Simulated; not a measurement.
# Mn2O6Sr2, r2SCAN: a self-consistent calculation at fixed positions

Program: an electronic-structure code (development build), plane waves with its own PAW datasets. The cell is a known structure type with other elements put in, at an estimated volume. It was generated, and needn't be a real material.

## Input

Lengths are in Å, energies in eV and positions fractional. Keys for the starting density, mixing and convergence are left out.

```yaml
crystal:
  lattice:
    - [3.69337734, 0.0, 0.0]
    - [0.0, 3.69337734, 0.0]
    - [0.0, 0.0, 7.38675468]
  atoms:
    - { symbol: Mn, position: [0.0, 0.0, 0.0], spin: 4.5 }
    - { symbol: Mn, position: [0.0, 0.0, 0.5], spin: -4.5 }
    - { symbol: O, position: [0.5, 0.0, 0.0] }
    - { symbol: O, position: [0.5, 0.0, 0.5] }
    - { symbol: O, position: [0.0, 0.5, 0.0] }
    - { symbol: O, position: [0.0, 0.5, 0.5] }
    - { symbol: O, position: [0.0, 0.0, 0.25] }
    - { symbol: O, position: [0.0, 0.0, 0.75] }
    - { symbol: Sr, position: [0.5, 0.5, 0.25] }
    - { symbol: Sr, position: [0.5, 0.5, 0.75] }
kpoints:
  mp_grid: { grid: [5, 5, 3], shift: [0.5, 0.5, 0.0] }
magnetization:
  spin_polarized: true
scf:
  occupations: { method: fermi_dirac, width: 0.0307 }
hamiltonian:
  pseudopotentials: { kind: paw }
  xc: r2scan
basis:
  ecutwfc: 500
```

## Result

- Free energy: -18339.5034 eV per cell, -1833.9503 eV per atom (its zero depends on the PAW datasets)
- Energy extrapolated to zero smearing: -18339.5034 eV per cell
- Valence electrons: 86
- k-points at the start of the run: 12
- Spin: collinear
- Total spin moment of the cell: about 0.0 μB

Electrons near each atom are the smooth valence density's integral over a sphere (radii in Å: Mn 1.40, O 0.95, Sr 1.40). The spheres may overlap, only waves up to 11 Å⁻¹ are summed, and the values aren't ionic charges. The spin moments are the program's own, from other spheres that don't overlap.

| Atom | Electrons | Spin moment, μB |
|---|---|---|
| Mn 1 | 16.44 | 2.32 |
| Mn 2 | 16.44 | -2.32 |
| O 3 | 5.85 | 0.08 |
| O 4 | 5.85 | -0.08 |
| O 5 | 5.85 | 0.08 |
| O 6 | 5.85 | -0.08 |
| O 7 | 5.84 | 0.00 |
| O 8 | 5.84 | 0.00 |
| Sr 9 | 8.19 | 0.00 |
| Sr 10 | 8.19 | 0.00 |

Long-wave Fourier components of the smooth valence density, as its integral over the cell times exp(-iG·r), in electrons:

| h k l | d, Å | Re | Im |
|---|---|---|---|
| 0 0 2 | 3.693 | 21.1 | 0.00 |
| 0 1 0 | 3.693 | 21.0 | 0.00 |
| 1 0 0 | 3.693 | 21.0 | 0.00 |
| 0 1 2 | 2.612 | 18.1 | 0.00 |
| 0 1 -2 | 2.612 | 18.1 | 0.00 |
| 1 0 2 | 2.612 | 18.1 | 0.00 |
| 1 0 -2 | 2.612 | 18.1 | 0.00 |
| 1 1 0 | 2.612 | 18.1 | 0.00 |
| 1 -1 0 | 2.612 | 18.1 | 0.00 |
| 1 1 2 | 2.132 | -9.57 | 0.00 |
| 1 1 -2 | 2.132 | -9.57 | 0.00 |
| 1 -1 2 | 2.132 | -9.57 | 0.00 |
| 1 -1 -2 | 2.132 | -9.57 | 0.00 |
| 0 0 4 | 1.847 | 33.5 | 0.00 |

This state isn't known to be the ground state.
